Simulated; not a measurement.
# Ge3O4Se3P, r2SCAN: a self-consistent calculation at fixed positions

Program: an electronic-structure code (development build), plane waves with its own PAW datasets. The cell is a known structure type with other elements put in, at an estimated volume. It was generated, and needn't be a real material.

## Input

Lengths are in Å, energies in eV and positions fractional. Keys for the starting density, mixing and convergence are left out.

```yaml
crystal:
  lattice:
    - [6.257752, 3.612911, 1.648346]
    - [-6.257752, 3.612911, 1.648346]
    - [0.0, -7.225832, 1.648346]
  atoms:
    - { symbol: Ge, position: [0.6333, 0.6295, 0.2732] }
    - { symbol: Ge, position: [0.2732, 0.6333, 0.6295] }
    - { symbol: Ge, position: [0.6295, 0.2732, 0.6333] }
    - { symbol: O, position: [0.183, 0.181, 0.978] }
    - { symbol: O, position: [0.978, 0.183, 0.181] }
    - { symbol: O, position: [0.181, 0.978, 0.183] }
    - { symbol: Se, position: [0.363, 0.488, 0.824] }
    - { symbol: Se, position: [0.824, 0.363, 0.488] }
    - { symbol: Se, position: [0.488, 0.824, 0.363] }
    - { symbol: O, position: [0.648, 0.648, 0.648] }
    - { symbol: P, position: [0.0, 0.0, 0.0] }
kpoints:
  mp_grid: { grid: [4, 4, 4], shift: [0.5, 0.5, 0.5] }
magnetization:
  spin_polarized: false
scf:
  occupations: { method: fermi_dirac, width: 0.1392 }
  lower_state_search: "off"
hamiltonian:
  pseudopotentials: { kind: paw }
  xc: r2scan
basis:
  ecutwfc: 500
```

## Result

- Free energy: -32371.7416 eV per cell, -2942.8856 eV per atom (its zero depends on the PAW datasets)
- Energy extrapolated to zero smearing: -32371.5842 eV per cell
- Valence electrons: 119
- k-points at the start of the run: 12
- Spin: not polarised

Electrons near each atom are the smooth valence density's integral over a sphere (radii in Å: Ge 1.40, O 0.95, Se 1.40, P 1.39). The spheres may overlap, only waves up to 11 Å⁻¹ are summed, and the values aren't ionic charges.

| Atom | Electrons |
|---|---|
| Ge 1 | 12.83 |
| Ge 2 | 12.83 |
| Ge 3 | 12.83 |
| O 4 | 5.82 |
| O 5 | 5.82 |
| O 6 | 5.82 |
| Se 7 | 15.12 |
| Se 8 | 15.12 |
| Se 9 | 15.12 |
| O 10 | 5.64 |
| P 11 | 8.26 |

Long-wave Fourier components of the smooth valence density, as its integral over the cell times exp(-iG·r), in electrons:

| h k l | d, Å | Re | Im |
|---|---|---|---|
| 0 1 -1 | 6.258 | 3.90 | 18.5 |
| 1 0 -1 | 6.258 | 3.90 | -18.5 |
| 1 -1 0 | 6.258 | 3.90 | 18.5 |
| 0 0 1 | 4.499 | -23.5 | 1.54 |
| 0 1 0 | 4.499 | -23.5 | 1.54 |
| 1 0 0 | 4.499 | -23.5 | 1.54 |
| 1 -1 1 | 3.653 | 32.3 | -4.84 |
| 1 -1 -1 | 3.653 | 32.3 | 4.84 |
| 1 1 -1 | 3.653 | 32.3 | -4.84 |
| 1 1 -2 | 3.613 | -13.6 | 16.3 |
| 1 -2 1 | 3.613 | -13.6 | 16.3 |
| 2 -1 -1 | 3.613 | -13.6 | -16.3 |
| 0 1 -2 | 3.155 | 16.1 | -17.5 |
| 1 0 -2 | 3.155 | 14.6 | 16.9 |

This state isn't known to be the ground state.
